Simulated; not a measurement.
# O4Bi2IEr, r2SCAN +U: a self-consistent calculation at fixed positions

Program: an electronic-structure code (development build), plane waves with its own PAW datasets. The cell is strained, with displaced atoms. It was generated, and needn't be a real material.

## Input

Lengths are in Å, energies in eV and positions fractional. Keys for the starting density, mixing and convergence are left out.

```yaml
crystal:
  lattice:
    - [3.79462, 0.002626, -0.004482]
    - [0.002626, 3.798912, -0.003153]
    - [-0.01101, -0.007745, 9.319136]
  atoms:
    - { symbol: O, position: [0.031363, 0.496697, 0.12327] }
    - { symbol: O, position: [0.467045, 0.001861, 0.146949] }
    - { symbol: O, position: [0.996831, 0.477199, 0.876064] }
    - { symbol: O, position: [0.527506, 0.975222, 0.852815] }
    - { symbol: Bi, position: [0.456624, 0.483488, 0.262327] }
    - { symbol: Bi, position: [0.518283, 0.528749, 0.759147] }
    - { symbol: I, position: [0.973791, 0.975442, 0.502256] }
    - { symbol: Er, position: [0.994572, 0.919918, 0.003864] }
kpoints:
  mp_grid: { grid: [5, 5, 2], shift: [0.5, 0.5, 0.5] }
magnetization:
  spin_polarized: true
scf:
  occupations: { method: cold, width: 0.0223 }
hamiltonian:
  pseudopotentials: { kind: paw }
  xc: r2scan
  hubbard:
    projectors: atomic
    sites: [{ species: Er, l: f, u: 6.29, j: 0.45 }]
basis:
  ecutwfc: 500
```

## Result

- Free energy: -46728.1676 eV per cell, -5841.0210 eV per atom (its zero depends on the PAW datasets)
- Energy extrapolated to zero smearing: -46728.1676 eV per cell
- Valence electrons: 93
- k-points at the start of the run: 25
- Spin: collinear
- Total spin moment of the cell: about 3.0 μB

Electrons near each atom are the smooth valence density's integral over a sphere (radii in Å: O 0.95, Bi 1.40, I 1.40, Er 1.40). The spheres may overlap, only waves up to 11 Å⁻¹ are summed, and the values aren't ionic charges. The spin moments are the program's own, from other spheres that don't overlap.

| Atom | Electrons | Spin moment, μB |
|---|---|---|
| O 1 | 5.86 | 0.00 |
| O 2 | 5.79 | -0.01 |
| O 3 | 5.85 | 0.00 |
| O 4 | 5.89 | 0.00 |
| Bi 5 | 12.84 | 0.00 |
| Bi 6 | 13.10 | 0.00 |
| I 7 | 15.17 | 0.00 |
| Er 8 | 20.36 | 2.93 |

Eigenvalues of the Hubbard occupation matrices (spin up; spin down):

- Er 8 4f: 1.00 1.00 1.00 1.00 1.00 1.00 1.00; 0.01 0.01 0.03 1.00 1.00 1.00 1.00

Long-wave Fourier components of the smooth valence density, as its integral over the cell times exp(-iG·r), in electrons:

| h k l | d, Å | Re | Im |
|---|---|---|---|
| 0 0 1 | 9.319 | 19.9 | -0.23 |
| 0 0 2 | 4.660 | 6.81 | 1.66 |
| 0 1 0 | 3.799 | 7.32 | 10.4 |
| 1 0 0 | 3.795 | 9.63 | -0.01 |
| 0 1 -1 | 3.520 | 4.33 | 6.02 |
| 1 0 -1 | 3.517 | 11.6 | -1.35 |
| 0 1 1 | 3.516 | -0.79 | 5.73 |
| 1 0 1 | 3.511 | 0.30 | -2.30 |
| 0 0 3 | 3.106 | -10.2 | -0.86 |
| 0 1 -2 | 2.947 | 34.7 | 10.5 |
| 1 0 -2 | 2.946 | 44.0 | 6.19 |
| 0 1 2 | 2.942 | 35.0 | 4.73 |
| 1 0 2 | 2.939 | 39.2 | 0.38 |
| 1 1 0 | 2.687 | 16.5 | 9.57 |

This state isn't known to be the ground state. An open f shell has many self-consistent states, and a run often ends in a higher one.
